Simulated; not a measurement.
# Ga3Dy, PBE: a self-consistent calculation at fixed positions

Program: an electronic-structure code (development build), plane waves with its own PAW datasets. The cell is strained, with displaced atoms. It was generated, and needn't be a real material.

## Input

Lengths are in Å, energies in eV and positions fractional. Keys for the starting density, mixing and convergence are left out.

```yaml
crystal:
  lattice:
    - [4.499332, -0.053178, -0.06147]
    - [-0.053178, 4.399081, 0.018963]
    - [-0.06147, 0.018963, 4.293385]
  atoms:
    - { symbol: Ga, position: [0.98968, 0.501144, 0.510298] }
    - { symbol: Ga, position: [0.501349, 0.992856, 0.492519] }
    - { symbol: Ga, position: [0.514791, 0.498822, 0.006609] }
    - { symbol: Dy, position: [0.021797, 0.002793, 0.000454] }
kpoints:
  mp_grid: { grid: [4, 4, 4], shift: [0.0, 0.0, 0.0] }
magnetization:
  spin_polarized: false
scf:
  occupations: { method: fermi_dirac }
  lower_state_search: "off"
hamiltonian:
  pseudopotentials: { kind: paw }
  xc: pbe
basis:
  ecutwfc: 420
```

## Result

- Free energy: -21952.8509 eV per cell, -5488.2127 eV per atom (its zero depends on the PAW datasets)
- Energy extrapolated to zero smearing: -21952.4680 eV per cell
- Valence electrons: 59
- k-points at the start of the run: 36
- Spin: not polarised

Electrons near each atom are the smooth valence density's integral over a sphere (radii in Å: Ga 1.40, Dy 1.40). The spheres may overlap, only waves up to 11 Å⁻¹ are summed, and the values aren't ionic charges.

| Atom | Electrons |
|---|---|
| Ga 1 | 11.90 |
| Ga 2 | 11.89 |
| Ga 3 | 11.87 |
| Dy 4 | 17.97 |

Long-wave Fourier components of the smooth valence density, as its integral over the cell times exp(-iG·r), in electrons:

| h k l | d, Å | Re | Im |
|---|---|---|---|
| 1 0 0 | 4.497 | 4.92 | -0.38 |
| 0 1 0 | 4.398 | 4.96 | 0.20 |
| 0 0 1 | 4.292 | 4.91 | -0.30 |
| 1 -1 0 | 3.182 | 3.67 | -2.68 |
| 1 0 -1 | 3.149 | 3.69 | -2.99 |
| 1 1 0 | 3.108 | 3.49 | -3.65 |
| 0 1 1 | 3.084 | 3.65 | -1.46 |
| 1 0 1 | 3.063 | 3.55 | -0.19 |
| 0 1 -1 | 3.059 | 3.59 | -0.09 |
| 1 -1 -1 | 2.588 | 35.9 | -1.49 |
| 1 1 -1 | 2.533 | 35.4 | -1.11 |
| 1 -1 1 | 2.526 | 35.3 | -2.49 |
| 1 1 1 | 2.501 | 35.0 | -2.11 |
| 2 0 0 | 2.248 | 32.0 | -3.20 |

This state isn't known to be the ground state.
